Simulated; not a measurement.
# S6PdP2, BLYP with spin-orbit coupling: a self-consistent calculation at fixed positions

Program: an electronic-structure code (development build), plane waves with its own PAW datasets. The cell is a known structure type with other elements put in, at an estimated volume. It was generated, and needn't be a real material.

## Input

Lengths are in Å, energies in eV and positions fractional. Keys for the starting density, mixing and convergence are left out.

```yaml
crystal:
  lattice:
    - [0.0, 3.264702, 0.0]
    - [5.880355, -1.632351, 0.0]
    - [-1.569112, 1.632351, -8.966107]
  atoms:
    - { symbol: S, position: [0.01129, 0.78154, 0.75896] }
    - { symbol: S, position: [0.98871, 0.21846, 0.24104] }
    - { symbol: Pd, position: [0.0, 0.0, 0.0] }
    - { symbol: S, position: [0.78096, 0.68914, 0.12722] }
    - { symbol: S, position: [0.21904, 0.31086, 0.87278] }
    - { symbol: P, position: [0.31514, 0.92395, 0.29367] }
    - { symbol: P, position: [0.68486, 0.07605, 0.70633] }
    - { symbol: S, position: [0.34127, 0.22245, 0.53991] }
    - { symbol: S, position: [0.65873, 0.77755, 0.46009] }
kpoints:
  mp_grid: { grid: [6, 3, 2], shift: [0.5, 0.5, 0.0] }
magnetization:
  noncollinear: true
  spin_orbit: true
scf:
  occupations: { method: fermi_dirac }
hamiltonian:
  pseudopotentials: { kind: paw_fr }
  xc: blyp
total_charge: -1
basis:
  ecutwfc: 420
```

## Result

- Free energy: -13937.1518 eV per cell, -1548.5724 eV per atom (its zero depends on the PAW datasets)
- Energy extrapolated to zero smearing: -13937.0676 eV per cell
- Valence electrons: 65
- k-points at the start of the run: 18
- Spin: spinor wavefunctions, with every site's spin moment under 0.01 μB

Electrons near each atom are the smooth valence density's integral over a sphere (radii in Å: S 1.32, Pd 1.40, P 1.39). The spheres may overlap, only waves up to 11 Å⁻¹ are summed, and the values aren't ionic charges.

| Atom | Electrons |
|---|---|
| S 1 | 5.32 |
| S 2 | 5.32 |
| Pd 3 | 17.58 |
| S 4 | 5.34 |
| S 5 | 5.34 |
| P 6 | 4.46 |
| P 7 | 4.46 |
| S 8 | 5.25 |
| S 9 | 5.25 |

Long-wave Fourier components of the smooth valence density, as its integral over the cell times exp(-iG·r), in electrons:

| h k l | d, Å | Re | Im |
|---|---|---|---|
| 0 0 1 | 8.966 | 12.3 | 0.00 |
| 0 1 0 | 5.792 | 22.2 | 0.00 |
| 0 1 -1 | 5.300 | 7.53 | 0.00 |
| 0 1 1 | 4.523 | 11.8 | 0.00 |
| 0 0 2 | 4.483 | 8.32 | 0.00 |
| 0 1 -2 | 3.884 | 8.28 | 0.00 |
| 0 1 2 | 3.282 | 10.2 | 0.00 |
| 1 0 0 | 3.120 | 14.1 | 0.00 |
| 1 -1 1 | 3.120 | 14.1 | 0.00 |
| 1 0 1 | 3.071 | 18.4 | 0.00 |
| 1 -1 0 | 3.071 | 18.4 | 0.00 |
| 0 0 3 | 2.989 | 5.57 | 0.00 |
| 0 2 -1 | 2.906 | 14.0 | 0.00 |
| 0 2 0 | 2.896 | 0.50 | 0.00 |

This state isn't known to be the ground state.
